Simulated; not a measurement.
# Al2F2O8, r2SCAN: a self-consistent calculation at fixed positions

Program: an electronic-structure code (development build), plane waves with its own PAW datasets. The cell is a known structure type with other elements put in, at an estimated volume, with no exact symmetry. It was generated, and needn't be a real material.

## Input

Lengths are in Å, energies in eV and positions fractional. Keys for the starting density, mixing and convergence are left out.

```yaml
crystal:
  lattice:
    - [4.69587833, -0.01213062, 0.03491278]
    - [-2.32944772, 4.25245905, 0.05005421]
    - [0.05704829, 0.1266285, 8.05313392]
  atoms:
    - { symbol: Al, position: [0.353395, 0.633276, 0.062705] }
    - { symbol: Al, position: [0.630595, 0.353371, 0.566256] }
    - { symbol: F, position: [0.322316, 0.704686, 0.439449] }
    - { symbol: F, position: [0.679004, 0.286104, 0.934823] }
    - { symbol: O, position: [0.339658, 0.670576, 0.259927] }
    - { symbol: O, position: [0.668625, 0.328632, 0.764046] }
    - { symbol: O, position: [0.53401, 0.970264, 0.974712] }
    - { symbol: O, position: [0.455012, 0.016734, 0.477413] }
    - { symbol: O, position: [0.999048, 0.448476, 0.988946] }
    - { symbol: O, position: [0.986171, 0.549536, 0.484636] }
    - { symbol: O, position: [0.532577, 0.435376, 0.027391] }
    - { symbol: O, position: [0.465961, 0.553816, 0.525462] }
kpoints:
  mp_grid: { grid: [5, 4, 3], shift: [0.0, 0.5, 0.0] }
magnetization:
  spin_polarized: false
scf:
  occupations: { method: fermi_dirac }
  lower_state_search: "off"
hamiltonian:
  pseudopotentials: { kind: paw }
  xc: r2scan
basis:
  ecutwfc: 500
```

## Result

- Free energy: -7198.3901 eV per cell, -599.8658 eV per atom (its zero depends on the PAW datasets)
- Energy extrapolated to zero smearing: -7198.3855 eV per cell
- Valence electrons: 68
- k-points at the start of the run: 30
- Spin: not polarised

Electrons near each atom are the smooth valence density's integral over a sphere (radii in Å: Al 1.40, F 0.96, O 0.95). The spheres may overlap, only waves up to 11 Å⁻¹ are summed, and the values aren't ionic charges.

| Atom | Electrons |
|---|---|
| Al 1 | 6.72 |
| Al 2 | 6.69 |
| F 3 | 7.21 |
| F 4 | 7.29 |
| O 5 | 5.83 |
| O 6 | 5.92 |
| O 7 | 5.96 |
| O 8 | 5.93 |
| O 9 | 5.92 |
| O 10 | 5.88 |
| O 11 | 5.88 |
| O 12 | 5.95 |

Long-wave Fourier components of the smooth valence density, as its integral over the cell times exp(-iG·r), in electrons:

| h k l | d, Å | Re | Im |
|---|---|---|---|
| 0 0 1 | 8.050 | 0.12 | 0.02 |
| 0 1 0 | 4.245 | -18.6 | -0.08 |
| 1 0 0 | 4.111 | -21.2 | 0.18 |
| 1 -1 0 | 4.106 | -24.5 | -0.15 |
| 0 0 2 | 4.025 | 28.4 | 9.16 |
| 0 1 1 | 3.805 | 13.0 | -13.8 |
| 0 1 -1 | 3.707 | -12.3 | -14.4 |
| 1 0 1 | 3.704 | -12.6 | 12.1 |
| 1 -1 -1 | 3.662 | -10.5 | -3.13 |
| 1 -1 1 | 3.654 | 9.39 | -3.94 |
| 1 0 -1 | 3.621 | 12.5 | 12.1 |
| 0 1 2 | 2.968 | -5.48 | 2.13 |
| 1 0 2 | 2.917 | -6.61 | -1.63 |
| 1 -1 -2 | 2.878 | -9.31 | 11.3 |

This state isn't known to be the ground state.
